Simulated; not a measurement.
# Ga2O6La2, r2SCAN: a self-consistent calculation at fixed positions

Program: an electronic-structure code (development build), plane waves with its own PAW datasets. The cell is strained, with displaced atoms. It was generated, and needn't be a real material.

## Input

Lengths are in Å, energies in eV and positions fractional. Keys for the starting density, mixing and convergence are left out.

```yaml
crystal:
  lattice:
    - [2.723718, 1.490886, 4.471096]
    - [-2.796501, 1.594969, 4.478951]
    - [0.053747, -3.173967, 4.506514]
  atoms:
    - { symbol: Ga, position: [0.044027, 0.937283, 0.016196] }
    - { symbol: Ga, position: [0.483363, 0.501072, 0.487425] }
    - { symbol: O, position: [0.801464, 0.681351, 0.301452] }
    - { symbol: O, position: [0.237683, 0.831639, 0.66899] }
    - { symbol: O, position: [0.705679, 0.229481, 0.853106] }
    - { symbol: O, position: [0.19028, 0.292969, 0.759703] }
    - { symbol: O, position: [0.738682, 0.205376, 0.297615] }
    - { symbol: O, position: [0.309302, 0.746703, 0.181604] }
    - { symbol: La, position: [0.252296, 0.212384, 0.254919] }
    - { symbol: La, position: [0.82219, 0.688776, 0.721244] }
kpoints:
  mp_grid: { grid: [4, 4, 4], shift: [0.5, 0.5, 0.0] }
magnetization:
  spin_polarized: false
scf:
  occupations: { method: fermi_dirac }
  lower_state_search: "off"
hamiltonian:
  pseudopotentials: { kind: paw }
  xc: r2scan
basis:
  ecutwfc: 500
```

## Result

- Free energy: -23533.1210 eV per cell, -2353.3121 eV per atom (its zero depends on the PAW datasets)
- Energy extrapolated to zero smearing: -23533.1210 eV per cell
- Valence electrons: 84
- k-points at the start of the run: 32
- Spin: not polarised

Electrons near each atom are the smooth valence density's integral over a sphere (radii in Å: Ga 1.40, O 0.95, La 1.40). The spheres may overlap, only waves up to 11 Å⁻¹ are summed, and the values aren't ionic charges.

| Atom | Electrons |
|---|---|
| Ga 1 | 13.57 |
| Ga 2 | 13.00 |
| O 3 | 5.81 |
| O 4 | 5.84 |
| O 5 | 5.73 |
| O 6 | 5.85 |
| O 7 | 5.76 |
| O 8 | 5.89 |
| La 9 | 8.28 |
| La 10 | 8.32 |

Long-wave Fourier components of the smooth valence density, as the integral over the cell of the density times exp(-iG·r), in electrons:

| h k l | d, Å | Re | Im |
|---|---|---|---|
| 0 1 0 | 4.551 | -0.71 | 2.97 |
| 1 1 1 | 4.485 | 2.64 | -2.01 |
| 0 0 1 | 4.468 | -1.54 | -2.78 |
| 1 0 0 | 4.412 | 2.70 | -4.20 |
| 1 0 1 | 3.938 | 16.3 | 1.69 |
| 0 1 1 | 3.861 | 18.0 | -1.96 |
| 1 1 0 | 3.837 | 17.6 | 0.13 |
| 0 1 -1 | 2.776 | 14.4 | 0.29 |
| 1 -1 0 | 2.759 | 11.4 | -8.71 |
| 1 2 1 | 2.758 | 14.7 | 8.44 |
| 1 1 2 | 2.756 | 17.4 | 0.62 |
| 2 1 1 | 2.720 | 15.4 | 2.35 |
| 1 0 -1 | 2.687 | 12.4 | -4.35 |
| 1 -1 1 | 2.385 | -3.42 | -4.04 |

This state isn't known to be the ground state.
